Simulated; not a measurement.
# Ni2SrSb2, r2SCAN: a self-consistent calculation at fixed positions

Program: an electronic-structure code (development build), plane waves with its own PAW datasets. The cell is a slab in vacuum. It was generated, and needn't be a real material.

## Input

Lengths are in Å, energies in eV and positions fractional. Keys for the starting density, mixing and convergence are left out.

```yaml
crystal:
  lattice:
    - [4.435109, 0.0, 0.0]
    - [2.234439, -5.79842, 0.0]
    - [0.0, 0.0, 20.04506398]
  atoms:
    - { symbol: Ni, position: [0.637381, 0.710428, 0.55216221] }
    - { symbol: Ni, position: [0.223226, 0.562364, 0.4449943] }
    - { symbol: Sr, position: [0.914895, 0.150223, 0.49768305] }
    - { symbol: Sb, position: [0.226135, 0.512965, 0.57595546] }
    - { symbol: Sb, position: [0.600537, 0.785036, 0.42404454] }
kpoints:
  mp_grid: { grid: [4, 3, 1], shift: [0.0, 0.5, 0.0] }
magnetization:
  spin_polarized: false
scf:
  occupations: { method: gaussian, width: 0.0822 }
  lower_state_search: "off"
hamiltonian:
  pseudopotentials: { kind: paw }
  xc: r2scan
efield:
  axis: 3
  dipole_correction: true
basis:
  ecutwfc: 500
```

## Result

- Free energy: -28243.4165 eV per cell, -5648.6833 eV per atom (its zero depends on the PAW datasets)
- Energy extrapolated to zero smearing: -28243.4099 eV per cell
- Valence electrons: 76
- k-points at the start of the run: 7
- Spin: not polarised

Electrons near each atom are the smooth valence density's integral over a sphere (radii in Å: Ni 1.38, Sr 1.40, Sb 1.40). The spheres may overlap, only waves up to 11 Å⁻¹ are summed, and the values aren't ionic charges.

| Atom | Electrons |
|---|---|
| Ni 1 | 17.46 |
| Ni 2 | 17.39 |
| Sr 3 | 7.95 |
| Sb 4 | 13.15 |
| Sb 5 | 13.14 |

Long-wave Fourier components of the smooth valence density, as the integral over the cell of the density times exp(-iG·r), in electrons:

| h k l | d, Å | Re | Im |
|---|---|---|---|
| 0 0 1 | 20.045 | -69.7 | -0.44 |
| 0 0 2 | 10.023 | 52.7 | 0.75 |
| 0 0 3 | 6.682 | -29.8 | -0.82 |
| 0 1 0 | 5.798 | -24.9 | 29.8 |
| 0 1 1 | 5.570 | 24.6 | -30.1 |
| 0 1 -1 | 5.570 | 20.4 | -23.6 |
| 0 1 2 | 5.019 | -19.0 | 23.9 |
| 0 1 -2 | 5.019 | -12.9 | 13.8 |
| 0 0 4 | 5.011 | 6.36 | 0.66 |
| 0 1 3 | 4.379 | 9.37 | -12.6 |
| 0 1 -3 | 4.379 | 4.46 | -3.12 |
| 1 1 0 | 4.146 | -8.93 | 3.74 |
| 1 0 0 | 4.138 | -9.44 | -4.73 |
| 1 1 1 | 4.061 | 8.34 | -3.74 |

This state isn't known to be the ground state. Spin polarisation was switched off, and a magnetic state may lie much lower.
